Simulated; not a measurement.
# Hg6Y6, PBE: a self-consistent calculation at fixed positions

Program: an electronic-structure code (development build), plane waves with its own PAW datasets. The cell is a slab in vacuum. It was generated, and needn't be a real material.

## Input

Lengths are in Å, energies in eV and positions fractional. Keys for the starting density, mixing and convergence are left out.

```yaml
crystal:
  lattice:
    - [3.77962, 0.0, 0.0]
    - [-0.019471, 3.768944, 0.0]
    - [0.0, 0.0, 33.925946]
  atoms:
    - { symbol: Hg, position: [0.987159, 0.029106, 0.084053] }
    - { symbol: Hg, position: [0.977181, 0.935552, 0.1923] }
    - { symbol: Hg, position: [0.049936, 0.931392, 0.310209] }
    - { symbol: Hg, position: [0.072805, 0.020269, 0.42389] }
    - { symbol: Hg, position: [0.021488, 0.963079, 0.531914] }
    - { symbol: Hg, position: [0.063181, 0.964008, 0.636282] }
    - { symbol: "Y", position: [0.439426, 0.483465, 0.032669] }
    - { symbol: "Y", position: [0.528662, 0.5332, 0.139779] }
    - { symbol: "Y", position: [0.508319, 0.469964, 0.250786] }
    - { symbol: "Y", position: [0.550144, 0.481169, 0.361958] }
    - { symbol: "Y", position: [0.562481, 0.449192, 0.47278] }
    - { symbol: "Y", position: [0.530183, 0.454707, 0.576658] }
kpoints:
  mp_grid: { grid: [5, 5, 1], shift: [0.5, 0.5, 0.0] }
magnetization:
  spin_polarized: false
scf:
  occupations: { method: gaussian, width: 0.0295 }
  lower_state_search: "off"
hamiltonian:
  pseudopotentials: { kind: paw }
  xc: pbe
basis:
  ecutwfc: 420
```

## Result

- Free energy: -105976.5536 eV per cell, -8831.3795 eV per atom (its zero depends on the PAW datasets)
- Energy extrapolated to zero smearing: -105976.5487 eV per cell
- Valence electrons: 186
- k-points at the start of the run: 13
- Spin: not polarised

Electrons near each atom are the smooth valence density's integral over a sphere (radii in Å: Hg 1.40, Y 1.40). The spheres may overlap, only waves up to 11 Å⁻¹ are summed, and the values aren't ionic charges.

| Atom | Electrons |
|---|---|
| Hg 1 | 18.68 |
| Hg 2 | 18.67 |
| Hg 3 | 18.66 |
| Hg 4 | 18.67 |
| Hg 5 | 18.71 |
| Hg 6 | 18.50 |
| Y 7 | 8.75 |
| Y 8 | 8.80 |
| Y 9 | 8.72 |
| Y 10 | 8.75 |
| Y 11 | 8.80 |
| Y 12 | 8.82 |

Long-wave Fourier components of the smooth valence density, as its integral over the cell times exp(-iG·r), in electrons:

| h k l | d, Å | Re | Im |
|---|---|---|---|
| 0 0 1 | 33.926 | -43.2 | -64.0 |
| 0 0 2 | 16.963 | 18.8 | -37.1 |
| 0 0 3 | 11.309 | -4.09 | -0.78 |
| 0 0 4 | 8.482 | -15.4 | -16.7 |
| 0 0 5 | 6.785 | 1.23 | -12.8 |
| 0 0 6 | 5.654 | -0.70 | 0.71 |
| 0 0 7 | 4.847 | -11.9 | -10.9 |
| 0 0 8 | 4.241 | -24.2 | -14.5 |
| 1 0 0 | 3.780 | 47.1 | -10.5 |
| 0 0 9 | 3.769 | 9.17 | 47.4 |
| 0 1 0 | 3.769 | 46.6 | 8.89 |
| 1 0 1 | 3.756 | -14.2 | -3.08 |
| 1 0 -1 | 3.756 | -18.5 | 20.0 |
| 0 1 1 | 3.746 | -12.9 | -11.7 |

This state isn't known to be the ground state.
